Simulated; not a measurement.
# K4Ge2As4, PBE: a self-consistent calculation at fixed positions

Program: an electronic-structure code (development build), plane waves with its own PAW datasets. The cell is strained, with displaced atoms. It was generated, and needn't be a real material.

## Input

Lengths are in Å, energies in eV and positions fractional. Keys for the starting density, mixing and convergence are left out.

```yaml
crystal:
  lattice:
    - [-0.029403, -0.04988, 6.489292]
    - [6.452319, -3.620431, 3.241571]
    - [6.477641, 3.612713, -3.301257]
  atoms:
    - { symbol: K, position: [0.34613, 0.023727, 0.696722] }
    - { symbol: K, position: [0.652915, 0.982837, 0.29675] }
    - { symbol: K, position: [0.158074, 0.707563, 0.01296] }
    - { symbol: K, position: [0.861104, 0.293424, 0.984709] }
    - { symbol: Ge, position: [0.253646, 0.495224, 0.501407] }
    - { symbol: Ge, position: [0.752436, 0.493755, 0.511172] }
    - { symbol: As, position: [0.332643, 0.76892, 0.434696] }
    - { symbol: As, position: [0.670194, 0.218573, 0.564076] }
    - { symbol: As, position: [0.167079, 0.436418, 0.772514] }
    - { symbol: As, position: [0.811007, 0.573861, 0.222648] }
kpoints:
  mp_grid: { grid: [4, 3, 3], shift: [0.0, 0.5, 0.5] }
magnetization:
  spin_polarized: false
scf:
  occupations: { method: fermi_dirac }
  lower_state_search: "off"
hamiltonian:
  pseudopotentials: { kind: paw }
  xc: pbe
basis:
  ecutwfc: 420
```

## Result

- Free energy: -34169.5042 eV per cell, -3416.9504 eV per atom (its zero depends on the PAW datasets)
- Energy extrapolated to zero smearing: -34169.5021 eV per cell
- Valence electrons: 124
- k-points at the start of the run: 19
- Spin: not polarised

Electrons near each atom are the smooth valence density's integral over a sphere (radii in Å: K 1.40, Ge 1.40, As 1.40). The spheres may overlap, only waves up to 11 Å⁻¹ are summed, and the values aren't ionic charges.

| Atom | Electrons |
|---|---|
| K 1 | 7.82 |
| K 2 | 7.83 |
| K 3 | 7.83 |
| K 4 | 7.83 |
| Ge 5 | 13.09 |
| Ge 6 | 13.15 |
| As 7 | 14.15 |
| As 8 | 14.13 |
| As 9 | 14.14 |
| As 10 | 14.10 |

Long-wave Fourier components of the smooth valence density, as its integral over the cell times exp(-iG·r), in electrons:

| h k l | d, Å | Re | Im |
|---|---|---|---|
| 0 1 1 | 6.465 | 33.9 | 0.05 |
| 0 1 0 | 6.282 | -34.7 | -0.19 |
| 0 0 1 | 6.276 | -35.5 | 0.97 |
| 1 0 -1 | 5.821 | 1.00 | -1.95 |
| 1 1 0 | 5.778 | -0.32 | -0.52 |
| 1 1 -1 | 4.851 | 0.47 | -0.37 |
| 1 0 0 | 4.779 | -1.12 | 0.37 |
| 1 0 -2 | 3.892 | -20.0 | -1.47 |
| 1 2 0 | 3.869 | 19.0 | 2.41 |
| 1 -1 -1 | 3.857 | 19.8 | 1.77 |
| 1 1 1 | 3.829 | -20.0 | -2.11 |
| 0 2 1 | 3.698 | -24.5 | 1.98 |
| 0 1 2 | 3.693 | -23.7 | 0.03 |
| 1 -1 -2 | 3.605 | 0.26 | 1.56 |

This state isn't known to be the ground state.
